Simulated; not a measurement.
# PBa, a composed functional: a self-consistent calculation at fixed positions

Program: an electronic-structure code (development build), plane waves with its own PAW datasets. The cell is a known structure type with other elements put in, then strained and with its atoms displaced. It was generated, and needn't be a real material.

## Input

Lengths are in Å, energies in eV and positions fractional. Keys for the starting density, mixing and convergence are left out.

```yaml
crystal:
  lattice:
    - [0.059013, 3.025371, 2.943222]
    - [3.059543, -0.100911, 3.103146]
    - [2.909472, 3.035224, 0.04916]
  atoms:
    - { symbol: P, position: [0.562675, 0.558019, 0.443964] }
    - { symbol: Ba, position: [0.180025, 0.979678, 0.8844] }
kpoints:
  mp_grid: { grid: [5, 5, 5], shift: [0.5, 0.0, 0.0] }
magnetization:
  spin_polarized: false
scf:
  occupations: { method: fermi_dirac, width: 0.1011 }
  lower_state_search: "off"
hamiltonian:
  pseudopotentials: { kind: paw }
  xc:
    exchange: { pbe: { weight: 1.0, kappa: 1.113, mu: 0.2471 } }
    correlation: pbesol
basis:
  ecutwfc: 420
```

## Result

- Free energy: -6759.0009 eV per cell, -3379.5005 eV per atom (its zero depends on the PAW datasets)
- Energy extrapolated to zero smearing: -6758.9659 eV per cell
- Valence electrons: 15
- k-points at the start of the run: 63
- Spin: not polarised

Electrons near each atom are the smooth valence density's integral over a sphere (radii in Å: P 1.39, Ba 1.40). The spheres may overlap, only waves up to 11 Å⁻¹ are summed, and the values aren't ionic charges.

| Atom | Electrons |
|---|---|
| P 1 | 4.55 |
| Ba 2 | 7.57 |

Long-wave Fourier components of the smooth valence density, as its integral over the cell times exp(-iG·r), in electrons:

| h k l | d, Å | Re | Im |
|---|---|---|---|
| 0 1 0 | 3.635 | 2.18 | 1.55 |
| 1 1 1 | 3.480 | 1.98 | -0.21 |
| 0 0 1 | 3.397 | 0.96 | 2.03 |
| 1 0 0 | 3.384 | -0.35 | -2.96 |
| 1 0 1 | 3.078 | 5.28 | -1.49 |
| 1 1 0 | 2.992 | 3.17 | -4.15 |
| 0 1 1 | 2.949 | 4.09 | 2.39 |
| 0 1 -1 | 2.184 | 1.57 | -1.15 |
| 1 2 1 | 2.177 | 1.79 | -0.62 |
| 1 -1 0 | 2.160 | 0.95 | -1.28 |
| 2 1 1 | 2.109 | 0.48 | -1.51 |
| 1 1 2 | 2.100 | 1.54 | 0.48 |
| 1 0 -1 | 2.031 | -0.01 | -1.19 |
| 1 -1 1 | 1.890 | 0.50 | -0.39 |

This state isn't known to be the ground state.
